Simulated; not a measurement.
# Se2PrCs, BLYP: a self-consistent calculation at fixed positions

Program: an electronic-structure code (development build), plane waves with its own PAW datasets. The cell is a known structure type with other elements put in, then strained and with its atoms displaced. It was generated, and needn't be a real material.

## Input

Lengths are in Å, energies in eV and positions fractional. Keys for the starting density, mixing and convergence are left out.

```yaml
crystal:
  lattice:
    - [4.249521, 0.019866, 0.142074]
    - [-2.107556, 3.807004, -0.094234]
    - [0.259348, -2.595679, 7.661033]
  atoms:
    - { symbol: Se, position: [0.167048, 0.482785, 0.712216] }
    - { symbol: Se, position: [0.756056, 0.541604, 0.317282] }
    - { symbol: Pr, position: [0.435836, 0.942805, 0.494993] }
    - { symbol: Cs, position: [0.036247, 0.008228, 0.022798] }
kpoints:
  mp_grid: { grid: [5, 5, 3], shift: [0.0, 0.5, 0.0] }
magnetization:
  spin_polarized: false
scf:
  occupations: { method: cold, width: 0.1958 }
  lower_state_search: "off"
hamiltonian:
  pseudopotentials: { kind: paw }
  xc: blyp
basis:
  ecutwfc: 420
```

## Result

- Free energy: -23609.1604 eV per cell, -5902.2901 eV per atom (its zero depends on the PAW datasets)
- Energy extrapolated to zero smearing: -23609.0947 eV per cell
- Valence electrons: 54
- k-points at the start of the run: 38
- Spin: not polarised

Electrons near each atom are the smooth valence density's integral over a sphere (radii in Å: Se 1.40, Pr 1.40, Cs 1.40). The spheres may overlap, only waves up to 11 Å⁻¹ are summed, and the values aren't ionic charges.

| Atom | Electrons |
|---|---|
| Se 1 | 15.14 |
| Se 2 | 15.27 |
| Pr 3 | 10.47 |
| Cs 4 | 6.75 |

Long-wave Fourier components of the smooth valence density, as its integral over the cell times exp(-iG·r), in electrons:

| h k l | d, Å | Re | Im |
|---|---|---|---|
| 0 0 1 | 7.632 | -13.5 | -0.45 |
| 0 0 2 | 3.816 | -7.86 | 2.89 |
| 0 1 -1 | 3.773 | 1.07 | -1.93 |
| 1 0 0 | 3.707 | 4.24 | -2.15 |
| 1 -1 0 | 3.608 | -5.10 | -1.73 |
| 0 1 0 | 3.606 | -13.3 | 4.11 |
| 1 -1 1 | 3.584 | -10.8 | -5.74 |
| 1 0 -1 | 3.486 | -12.5 | -5.71 |
| 1 0 1 | 3.201 | 27.3 | 4.12 |
| 0 1 -2 | 3.195 | 29.4 | 4.78 |
| 1 -1 -1 | 3.013 | 28.4 | 8.55 |
| 1 -1 2 | 2.972 | 11.9 | 0.10 |
| 0 1 1 | 2.913 | 8.21 | -4.43 |
| 1 0 -2 | 2.815 | 4.87 | 1.65 |

This state isn't known to be the ground state.
